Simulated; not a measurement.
# Ni2O2, r2SCAN +U: a self-consistent calculation at fixed positions

Program: an electronic-structure code (development build), plane waves with its own PAW datasets. The cell is a known structure type with other elements put in, at an estimated volume. It was generated, and needn't be a real material.

## Input

Lengths are in Å, energies in eV and positions fractional. Keys for the starting density, mixing and convergence are left out.

```yaml
crystal:
  lattice:
    - [4.23093468, 2.11546734, 2.11546734]
    - [2.11546734, 4.23093468, 2.11546734]
    - [2.11546734, 2.11546734, 4.23093468]
  atoms:
    - { symbol: Ni, position: [0.0, 0.0, 0.0], spin: 2.0 }
    - { symbol: Ni, position: [0.5, 0.5, 0.5], spin: -2.0 }
    - { symbol: O, position: [0.25, 0.25, 0.25] }
    - { symbol: O, position: [0.75, 0.75, 0.75] }
kpoints:
  mp_grid: { grid: [7, 7, 7], shift: [0.0, 0.0, 0.0] }
magnetization:
  spin_polarized: true
scf:
  occupations: { method: gaussian, width: 0.0467 }
hamiltonian:
  pseudopotentials: { kind: paw }
  xc: r2scan
  hubbard:
    projectors: all-electron-ortho-atomic
    sites: [{ species: Ni, l: d, u_eff: 5.15 }]
basis:
  ecutwfc: 500
```

## Result

- Free energy: -12825.7171 eV per cell, -3206.4293 eV per atom (its zero depends on the PAW datasets)
- Energy extrapolated to zero smearing: -12825.7171 eV per cell
- Valence electrons: 48
- k-points at the start of the run: 44
- Spin: collinear
- Total spin moment of the cell: about 0.0 μB

Electrons near each atom are the smooth valence density's integral over a sphere (radii in Å: Ni 1.38, O 0.95). The spheres may overlap, only waves up to 11 Å⁻¹ are summed, and the values aren't ionic charges. The spin moments are the program's own, from other spheres that don't overlap.

| Atom | Electrons | Spin moment, μB |
|---|---|---|
| Ni 1 | 17.41 | 1.74 |
| Ni 2 | 17.41 | -1.74 |
| O 3 | 5.75 | 0.00 |
| O 4 | 5.75 | 0.00 |

Long-wave Fourier components of the smooth valence density, as its integral over the cell times exp(-iG·r), in electrons:

| h k l | d, Å | Re | Im |
|---|---|---|---|
| 2 2 2 | 2.443 | 16.4 | 0.00 |
| 0 1 1 | 2.443 | 16.4 | 0.00 |
| 1 0 1 | 2.443 | 16.4 | 0.00 |
| 1 1 0 | 2.443 | 16.4 | 0.00 |
| 2 1 1 | 2.115 | 28.4 | 0.00 |
| 1 1 2 | 2.115 | 28.4 | 0.00 |
| 1 2 1 | 2.115 | 28.4 | 0.00 |
| 1 0 -1 | 1.496 | 19.3 | 0.00 |
| 1 -1 0 | 1.496 | 19.3 | 0.00 |
| 2 3 3 | 1.496 | 19.3 | 0.00 |
| 3 2 3 | 1.496 | 19.3 | 0.00 |
| 3 3 2 | 1.496 | 19.3 | 0.00 |
| 0 1 -1 | 1.496 | 19.3 | 0.00 |
| 1 2 3 | 1.276 | 10.2 | 0.00 |

This state isn't known to be the ground state.
